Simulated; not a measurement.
# YbSe6, PBE: a self-consistent calculation at fixed positions

Program: an electronic-structure code (development build), plane waves with its own PAW datasets. The system is an isolated atom, molecule or cluster in a periodic box.

## Input

Lengths are in Å, energies in eV and positions fractional. Keys for the starting density, mixing and convergence are left out.

```yaml
crystal:
  lattice:
    - [14.120891, 0.0, 0.0]
    - [0.0, 14.252755, 0.0]
    - [0.0, 0.0, 13.588899]
  atoms:
    - { symbol: Yb, position: [0.502770436, 0.490999033, 0.500023736], spin: 1 }
    - { symbol: Se, position: [0.518476268, 0.653385464, 0.636452389] }
    - { symbol: Se, position: [0.36392378, 0.406353814, 0.634487263] }
    - { symbol: Se, position: [0.349851293, 0.589867243, 0.409679975] }
    - { symbol: Se, position: [0.650148707, 0.401779193, 0.602767325] }
    - { symbol: Se, position: [0.629368285, 0.590066294, 0.375197428] }
    - { symbol: Se, position: [0.493287626, 0.346614536, 0.363547611] }
kpoints:
  mp_grid: { grid: [1, 1, 1], shift: [0.0, 0.0, 0.0] }
magnetization:
  spin_polarized: true
scf:
  occupations: { method: fermi_dirac }
hamiltonian:
  pseudopotentials: { kind: paw }
  xc: pbe
basis:
  ecutwfc: 420
```

## Result

- Free energy: -46603.4322 eV per cell, -6657.6332 eV per atom (its zero depends on the PAW datasets)
- Energy extrapolated to zero smearing: -46603.2638 eV per cell
- Valence electrons: 120
- k-points at the start of the run: 1
- Spin: collinear
- Total spin moment of the cell: about 8.6 μB

Electrons near each atom are the smooth valence density's integral over a sphere (radii in Å: Yb 1.40, Se 1.40). The spheres may overlap, only waves up to 11 Å⁻¹ are summed, and the values aren't ionic charges. The spin moments are the program's own, from other spheres that don't overlap.

| Atom | Electrons | Spin moment, μB |
|---|---|---|
| Yb 1 | 21.95 | 0.08 |
| Se 2 | 14.55 | 1.11 |
| Se 3 | 14.56 | 1.07 |
| Se 4 | 14.58 | 0.97 |
| Se 5 | 14.60 | 0.92 |
| Se 6 | 14.59 | 0.95 |
| Se 7 | 14.62 | 0.87 |

Long-wave Fourier components of the smooth valence density, as its integral over the cell times exp(-iG·r), in electrons:

| h k l | d, Å | Re | Im |
|---|---|---|---|
| 0 1 0 | 14.253 | -93.5 | -2.31 |
| 1 0 0 | 14.121 | -94.0 | 1.13 |
| 0 0 1 | 13.589 | -90.9 | 1.64 |
| 1 1 0 | 10.031 | 72.0 | 1.24 |
| 1 -1 0 | 10.031 | 73.0 | -2.17 |
| 0 1 1 | 9.835 | 75.6 | 0.34 |
| 0 1 -1 | 9.835 | 69.8 | 2.24 |
| 1 0 1 | 9.791 | 72.2 | -1.37 |
| 1 0 -1 | 9.791 | 71.1 | -0.23 |
| 1 1 1 | 8.070 | -54.7 | -1.06 |
| 1 1 -1 | 8.070 | -62.6 | -0.53 |
| 1 -1 1 | 8.070 | -61.6 | 2.22 |
| 1 -1 -1 | 8.070 | -49.5 | 0.68 |
| 0 2 0 | 7.126 | 34.6 | 3.35 |

This state isn't known to be the ground state.
